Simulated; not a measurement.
# Cr2P2, r2SCAN: a self-consistent calculation at fixed positions

Program: an electronic-structure code (development build), plane waves with its own PAW datasets. The cell is a known structure type with other elements put in, at an estimated volume. It was generated, and needn't be a real material.

## Input

Lengths are in Å, energies in eV and positions fractional. Keys for the starting density, mixing and convergence are left out.

```yaml
crystal:
  lattice:
    - [5.09547927, 2.54773964, 2.54773964]
    - [2.54773964, 5.09547927, 2.54773964]
    - [2.54773964, 2.54773964, 5.09547927]
  atoms:
    - { symbol: Cr, position: [0.0, 0.0, 0.0], spin: 3.0 }
    - { symbol: Cr, position: [0.5, 0.5, 0.5], spin: 3.0 }
    - { symbol: P, position: [0.25, 0.25, 0.25] }
    - { symbol: P, position: [0.75, 0.75, 0.75] }
kpoints:
  mp_grid: { grid: [6, 6, 6], shift: [0.5, 0.5, 0.5] }
magnetization:
  spin_polarized: true
scf:
  occupations: { method: fermi_dirac, width: 0.0111 }
hamiltonian:
  pseudopotentials: { kind: paw }
  xc: r2scan
basis:
  ecutwfc: 500
```

## Result

- Free energy: -8285.2152 eV per cell, -2071.3038 eV per atom (its zero depends on the PAW datasets)
- Energy extrapolated to zero smearing: -8285.2146 eV per cell
- Valence electrons: 38
- k-points at the start of the run: 28
- Spin: collinear
- Total spin moment of the cell: about 6.0 μB

Electrons near each atom are the smooth valence density's integral over a sphere (radii in Å: Cr 1.40, P 1.39). The spheres may overlap, only waves up to 11 Å⁻¹ are summed, and the values aren't ionic charges. The spin moments are the program's own, from other spheres that don't overlap.

| Atom | Electrons | Spin moment, μB |
|---|---|---|
| Cr 1 | 13.15 | 3.01 |
| Cr 2 | 13.15 | 3.01 |
| P 3 | 4.64 | -0.22 |
| P 4 | 4.64 | -0.22 |

Long-wave Fourier components of the smooth valence density, as the integral over the cell of the density times exp(-iG·r), in electrons:

| h k l | d, Å | Re | Im |
|---|---|---|---|
| 2 2 2 | 2.942 | 15.0 | 0.00 |
| 0 1 1 | 2.942 | 15.0 | 0.00 |
| 1 0 1 | 2.942 | 15.0 | 0.00 |
| 1 1 0 | 2.942 | 15.0 | 0.00 |
| 1 2 1 | 2.548 | 18.9 | 0.00 |
| 1 1 2 | 2.548 | 18.9 | 0.00 |
| 2 1 1 | 2.548 | 18.9 | 0.00 |
| 2 3 3 | 1.802 | 11.9 | 0.00 |
| 3 2 3 | 1.802 | 11.9 | 0.00 |
| 3 3 2 | 1.802 | 11.9 | 0.00 |
| 0 1 -1 | 1.802 | 11.9 | 0.00 |
| 1 0 -1 | 1.802 | 11.9 | 0.00 |
| 1 -1 0 | 1.802 | 11.9 | 0.00 |
| 3 3 4 | 1.536 | 9.83 | 0.00 |

This state isn't known to be the ground state.
